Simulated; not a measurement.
# KTmTe2, PBE: a self-consistent calculation at fixed positions

Program: an electronic-structure code (development build), plane waves with its own PAW datasets. The cell is a known structure type with other elements put in, then strained and with its atoms displaced. It was generated, and needn't be a real material.

## Input

Lengths are in Å, energies in eV and positions fractional. Keys for the starting density, mixing and convergence are left out.

```yaml
crystal:
  lattice:
    - [2.157525, 3.674352, 0.023059]
    - [-2.102706, 3.642703, 0.072315]
    - [-0.108632, -2.338002, 7.807628]
  atoms:
    - { symbol: K, position: [0.489451, 0.522938, 0.484393] }
    - { symbol: Tm, position: [0.994483, 0.984587, 0.996497] }
    - { symbol: Te, position: [0.264329, 0.26917, 0.796282] }
    - { symbol: Te, position: [0.750243, 0.718138, 0.211125] }
kpoints:
  mp_grid: { grid: [5, 5, 3], shift: [0.0, 0.5, 0.0] }
magnetization:
  spin_polarized: true
scf:
  occupations: { method: gaussian, width: 0.0872 }
hamiltonian:
  pseudopotentials: { kind: paw }
  xc: pbe
basis:
  ecutwfc: 420
```

## Result

- Free energy: -28413.7800 eV per cell, -7103.4450 eV per atom (its zero depends on the PAW datasets)
- Energy extrapolated to zero smearing: -28413.7716 eV per cell
- Valence electrons: 64
- k-points at the start of the run: 38
- Spin: collinear
- Total spin moment of the cell: about 1.8 μB

Electrons near each atom are the smooth valence density's integral over a sphere (radii in Å: K 1.40, Tm 1.40, Te 1.40). The spheres may overlap, only waves up to 11 Å⁻¹ are summed, and the values aren't ionic charges. The spin moments are the program's own, from other spheres that don't overlap.

| Atom | Electrons | Spin moment, μB |
|---|---|---|
| K 1 | 7.88 | 0.01 |
| Tm 2 | 20.92 | 1.58 |
| Te 3 | 14.28 | 0.04 |
| Te 4 | 14.29 | 0.04 |

Long-wave Fourier components of the smooth valence density, as its integral over the cell times exp(-iG·r), in electrons:

| h k l | d, Å | Re | Im |
|---|---|---|---|
| 0 0 1 | 7.836 | 21.1 | -0.50 |
| 0 0 2 | 3.918 | 4.04 | 2.91 |
| 1 0 0 | 3.656 | 10.5 | 0.27 |
| 0 1 0 | 3.631 | 7.89 | 2.39 |
| 1 1 -1 | 3.599 | 9.99 | 2.88 |
| 1 0 -1 | 3.541 | 1.84 | 0.51 |
| 1 1 0 | 3.518 | 1.61 | 1.92 |
| 0 1 -1 | 3.459 | 1.36 | -1.43 |
| 0 1 1 | 3.152 | 39.2 | 1.96 |
| 1 0 1 | 3.124 | 39.8 | 0.47 |
| 1 1 -2 | 3.069 | 39.0 | 0.75 |
| 1 1 1 | 2.924 | 1.98 | 2.53 |
| 1 0 -2 | 2.920 | 1.89 | 0.49 |
| 0 1 -2 | 2.841 | 4.12 | 1.84 |

This state isn't known to be the ground state. An open f shell has many self-consistent states, and a run often ends in a higher one.
